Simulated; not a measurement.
# Th2Cl8, PBE: a self-consistent calculation at fixed positions

Program: an electronic-structure code (development build), plane waves with its own PAW datasets. The cell is a known structure type with other elements put in, at an estimated volume. It was generated, and needn't be a real material.

## Input

Lengths are in Å, energies in eV and positions fractional. Keys for the starting density, mixing and convergence are left out.

```yaml
crystal:
  lattice:
    - [-4.340898, 4.340898, 3.870403]
    - [4.340898, -4.340898, 3.870403]
    - [4.340898, 4.340898, -3.870403]
  atoms:
    - { symbol: Th, position: [0.125, 0.875, 0.25] }
    - { symbol: Th, position: [0.875, 0.125, 0.75] }
    - { symbol: Cl, position: [0.357, 0.796, 0.561] }
    - { symbol: Cl, position: [0.796, 0.735, 0.439] }
    - { symbol: Cl, position: [0.735, 0.796, 0.939] }
    - { symbol: Cl, position: [0.796, 0.357, 0.061] }
    - { symbol: Cl, position: [0.643, 0.204, 0.439] }
    - { symbol: Cl, position: [0.204, 0.643, 0.939] }
    - { symbol: Cl, position: [0.265, 0.204, 0.061] }
    - { symbol: Cl, position: [0.204, 0.265, 0.561] }
kpoints:
  mp_grid: { grid: [3, 3, 3], shift: [0.0, 0.0, 0.0] }
magnetization:
  spin_polarized: false
scf:
  occupations: { method: methfessel_paxton, width: 0.2718 }
  lower_state_search: "off"
hamiltonian:
  pseudopotentials: { kind: paw }
  xc: pbe
basis:
  ecutwfc: 420
```

## Result

- Free energy: -35124.8359 eV per cell, -3512.4836 eV per atom (its zero depends on the PAW datasets)
- Energy extrapolated to zero smearing: -35124.8359 eV per cell
- Valence electrons: 80
- k-points at the start of the run: 6
- Spin: not polarised

Electrons near each atom are the smooth valence density's integral over a sphere (radii in Å: Th 1.40, Cl 1.28). The spheres may overlap, only waves up to 11 Å⁻¹ are summed, and the values aren't ionic charges.

| Atom | Electrons |
|---|---|
| Th 1 | 8.37 |
| Th 2 | 8.37 |
| Cl 3 | 6.21 |
| Cl 4 | 6.21 |
| Cl 5 | 6.21 |
| Cl 6 | 6.21 |
| Cl 7 | 6.21 |
| Cl 8 | 6.21 |
| Cl 9 | 6.21 |
| Cl 10 | 6.21 |

Long-wave Fourier components of the smooth valence density, as its integral over the cell times exp(-iG·r), in electrons:

| h k l | d, Å | Re | Im |
|---|---|---|---|
| 0 1 0 | 5.778 | 9.95 | 0.00 |
| 0 1 -1 | 5.778 | -9.95 | 0.00 |
| 1 0 0 | 5.778 | 9.95 | 0.00 |
| 1 0 -1 | 5.778 | 9.95 | 0.00 |
| 1 -1 1 | 4.341 | -18.3 | 0.00 |
| 1 -1 -1 | 4.341 | 18.3 | 0.00 |
| 2 -1 0 | 3.470 | 2.61 | 0.00 |
| 2 -1 -1 | 3.470 | -2.61 | 0.00 |
| 0 1 1 | 3.470 | -2.61 | 0.00 |
| 0 1 -2 | 3.470 | 2.61 | 0.00 |
| 1 0 1 | 3.470 | 2.61 | 0.00 |
| 1 0 -2 | 3.470 | 2.61 | 0.00 |
| 1 -2 0 | 3.470 | 2.61 | 0.00 |
| 1 -2 1 | 3.470 | 2.61 | 0.00 |

This state isn't known to be the ground state.
